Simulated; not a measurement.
# S4Si2, r2SCAN: a self-consistent calculation at fixed positions

Program: an electronic-structure code (development build), plane waves with its own PAW datasets. The cell is strained, with displaced atoms. It was generated, and needn't be a real material.

## Input

Lengths are in Å, energies in eV and positions fractional. Keys for the starting density, mixing and convergence are left out.

```yaml
crystal:
  lattice:
    - [0.04066, 5.521581, -0.023907]
    - [5.423527, 0.04066, 0.000901]
    - [2.731369, 2.800347, -4.418534]
  atoms:
    - { symbol: S, position: [0.364437, 0.357849, 0.770336] }
    - { symbol: S, position: [0.668258, 0.147169, 0.246181] }
    - { symbol: S, position: [0.895635, 0.912554, 0.736781] }
    - { symbol: S, position: [0.106629, 0.625817, 0.226792] }
    - { symbol: Si, position: [0.958966, 0.969194, 0.032114] }
    - { symbol: Si, position: [0.734889, 0.217173, 0.516656] }
kpoints:
  mp_grid: { grid: [4, 4, 4], shift: [0.0, 0.0, 0.0] }
magnetization:
  spin_polarized: false
scf:
  occupations: { method: fermi_dirac, width: 0.1347 }
  lower_state_search: "off"
hamiltonian:
  pseudopotentials: { kind: paw }
  xc: r2scan
basis:
  ecutwfc: 500
```

## Result

- Free energy: -4904.8815 eV per cell, -817.4803 eV per atom (its zero depends on the PAW datasets)
- Energy extrapolated to zero smearing: -4904.8815 eV per cell
- Valence electrons: 32
- k-points at the start of the run: 36
- Spin: not polarised

Electrons near each atom are the smooth valence density's integral over a sphere (radii in Å: S 1.32, Si 1.40). The spheres may overlap, only waves up to 11 Å⁻¹ are summed, and the values aren't ionic charges.

| Atom | Electrons |
|---|---|
| S 1 | 5.31 |
| S 2 | 5.68 |
| S 3 | 5.59 |
| S 4 | 5.46 |
| Si 5 | 4.05 |
| Si 6 | 4.05 |

Long-wave Fourier components of the smooth valence density, as its integral over the cell times exp(-iG·r), in electrons:

| h k l | d, Å | Re | Im |
|---|---|---|---|
| 1 0 1 | 4.697 | 3.63 | -3.64 |
| 1 0 0 | 4.661 | 3.68 | 3.06 |
| 0 1 0 | 4.620 | 3.01 | -3.13 |
| 0 1 1 | 4.618 | 1.61 | 3.19 |
| 0 0 1 | 4.407 | 0.83 | -0.19 |
| 1 1 1 | 3.898 | -0.28 | 0.46 |
| 1 -1 0 | 3.840 | 0.03 | 0.51 |
| 1 1 2 | 2.928 | 1.14 | -9.52 |
| 1 1 0 | 2.911 | 2.84 | 10.2 |
| 1 -1 1 | 2.904 | 1.31 | 9.47 |
| 1 -1 -1 | 2.886 | 1.61 | -9.70 |
| 2 0 1 | 2.760 | -6.93 | 0.94 |
| 0 2 1 | 2.712 | -7.04 | 1.25 |
| 1 0 2 | 2.603 | -0.06 | -1.02 |

This state isn't known to be the ground state.
